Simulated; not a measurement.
# Na4Mg2PbRe, PBE: a self-consistent calculation at fixed positions

Program: an electronic-structure code (development build), plane waves with its own PAW datasets. The cell is a crystal's, with a point defect. It was generated, and needn't be a real material.

## Input

Lengths are in Å, energies in eV and positions fractional. Keys for the starting density, mixing and convergence are left out.

```yaml
crystal:
  lattice:
    - [4.805991, 0.067626, 0.05604]
    - [-2.34443, 4.16542, 0.037245]
    - [0.111543, 0.150001, 9.476404]
  atoms:
    - { symbol: Na, position: [0.36406, 0.650157, 0.615528] }
    - { symbol: Na, position: [0.672562, 0.37997, 0.089741] }
    - { symbol: Na, position: [0.303246, 0.62851, 0.909571] }
    - { symbol: Na, position: [0.652448, 0.287731, 0.410966] }
    - { symbol: Mg, position: [0.014031, 0.965701, 0.253609] }
    - { symbol: Mg, position: [0.004044, 0.961828, 0.721064] }
    - { symbol: Pb, position: [0.393348, 0.723925, 0.222382] }
    - { symbol: Re, position: [0.667623, 0.353116, 0.7748] }
kpoints:
  mp_grid: { grid: [4, 4, 2], shift: [0.0, 0.0, 0.5] }
magnetization:
  spin_polarized: false
scf:
  occupations: { method: fermi_dirac }
  lower_state_search: "off"
hamiltonian:
  pseudopotentials: { kind: paw }
  xc: pbe
basis:
  ecutwfc: 420
```

## Result

- Free energy: -32561.8930 eV per cell, -4070.2366 eV per atom (its zero depends on the PAW datasets)
- Energy extrapolated to zero smearing: -32561.7610 eV per cell
- Valence electrons: 85
- k-points at the start of the run: 16
- Spin: not polarised

Electrons near each atom are the smooth valence density's integral over a sphere (radii in Å: Na 1.40, Mg 1.40, Pb 1.40, Re 1.40). The spheres may overlap, only waves up to 11 Å⁻¹ are summed, and the values aren't ionic charges.

| Atom | Electrons |
|---|---|
| Na 1 | 8.42 |
| Na 2 | 8.43 |
| Na 3 | 8.43 |
| Na 4 | 8.32 |
| Mg 5 | 9.05 |
| Mg 6 | 9.06 |
| Pb 7 | 12.31 |
| Re 8 | 13.38 |

Long-wave Fourier components of the smooth valence density, as its integral over the cell times exp(-iG·r), in electrons:

| h k l | d, Å | Re | Im |
|---|---|---|---|
| 0 0 1 | 9.471 | 3.32 | 2.18 |
| 0 0 2 | 4.736 | -26.7 | -3.40 |
| 1 0 0 | 4.219 | -12.3 | 2.39 |
| 0 1 0 | 4.197 | -9.29 | 3.99 |
| 1 -1 0 | 4.121 | -5.53 | -4.68 |
| 1 0 1 | 3.906 | -2.68 | 0.92 |
| 0 1 1 | 3.881 | -2.83 | -4.86 |
| 1 0 -1 | 3.804 | -0.29 | -2.66 |
| 0 1 -1 | 3.794 | -10.5 | 8.33 |
| 1 -1 1 | 3.784 | 0.18 | 0.51 |
| 1 -1 -1 | 3.772 | -4.15 | -1.95 |
| 1 0 2 | 3.207 | -11.4 | 0.31 |
| 0 1 2 | 3.190 | -4.64 | -6.74 |
| 0 0 3 | 3.157 | -0.60 | -0.99 |

This state isn't known to be the ground state.
